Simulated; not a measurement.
# Si4V2, r2SCAN: a self-consistent calculation at fixed positions

Program: an electronic-structure code (development build), plane waves with its own PAW datasets. The cell is a known structure type with other elements put in, then strained and with its atoms displaced. It was generated, and needn't be a real material.

## Input

Lengths are in Å, energies in eV and positions fractional. Keys for the starting density, mixing and convergence are left out.

```yaml
crystal:
  lattice:
    - [-2.79414, 2.812148, 2.416425]
    - [2.798571, -2.802957, 2.41089]
    - [2.800731, 2.809547, -2.405738]
  atoms:
    - { symbol: Si, position: [0.66773, 0.171052, 0.851356] }
    - { symbol: Si, position: [0.038744, 0.270852, 0.474851] }
    - { symbol: Si, position: [0.28951, 0.805686, 0.174238] }
    - { symbol: Si, position: [0.863631, 0.664535, 0.523652] }
    - { symbol: V, position: [0.26024, 0.260395, 0.054603] }
    - { symbol: V, position: [0.738577, 0.736511, 0.031328] }
kpoints:
  mp_grid: { grid: [5, 5, 5], shift: [0.5, 0.0, 0.5] }
magnetization:
  spin_polarized: false
scf:
  occupations: { method: fermi_dirac, width: 0.0216 }
  lower_state_search: "off"
hamiltonian:
  pseudopotentials: { kind: paw }
  xc: r2scan
basis:
  ecutwfc: 500
```

## Result

- Free energy: -8389.1975 eV per cell, -1398.1996 eV per atom (its zero depends on the PAW datasets)
- Energy extrapolated to zero smearing: -8389.1951 eV per cell
- Valence electrons: 42
- k-points at the start of the run: 63
- Spin: not polarised

Electrons near each atom are the smooth valence density's integral over a sphere (radii in Å: Si 1.40, V 1.40). The spheres may overlap, only waves up to 11 Å⁻¹ are summed, and the values aren't ionic charges.

| Atom | Electrons |
|---|---|
| Si 1 | 3.72 |
| Si 2 | 3.88 |
| Si 3 | 3.85 |
| Si 4 | 3.85 |
| V 5 | 13.12 |
| V 6 | 13.29 |

Long-wave Fourier components of the smooth valence density, as its integral over the cell times exp(-iG·r), in electrons:

| h k l | d, Å | Re | Im |
|---|---|---|---|
| 0 0 1 | 3.972 | 17.4 | -5.57 |
| 1 -1 0 | 3.962 | 17.0 | -0.29 |
| 1 0 0 | 3.669 | 0.30 | 0.74 |
| 0 1 0 | 3.659 | -1.18 | -0.12 |
| 0 1 -1 | 3.655 | -0.36 | 0.04 |
| 1 0 -1 | 3.653 | -0.48 | -0.31 |
| 1 -1 1 | 2.811 | 14.3 | -4.42 |
| 1 -1 -1 | 2.800 | 13.9 | 4.02 |
| 1 1 -1 | 2.414 | -11.7 | -3.19 |
| 1 0 1 | 2.234 | -2.60 | 0.28 |
| 2 -1 0 | 2.229 | -0.36 | 0.22 |
| 0 1 1 | 2.229 | -1.16 | 0.45 |
| 0 1 -2 | 2.226 | -0.13 | 0.27 |
| 1 -2 1 | 2.224 | 0.43 | -0.01 |

This state isn't known to be the ground state.
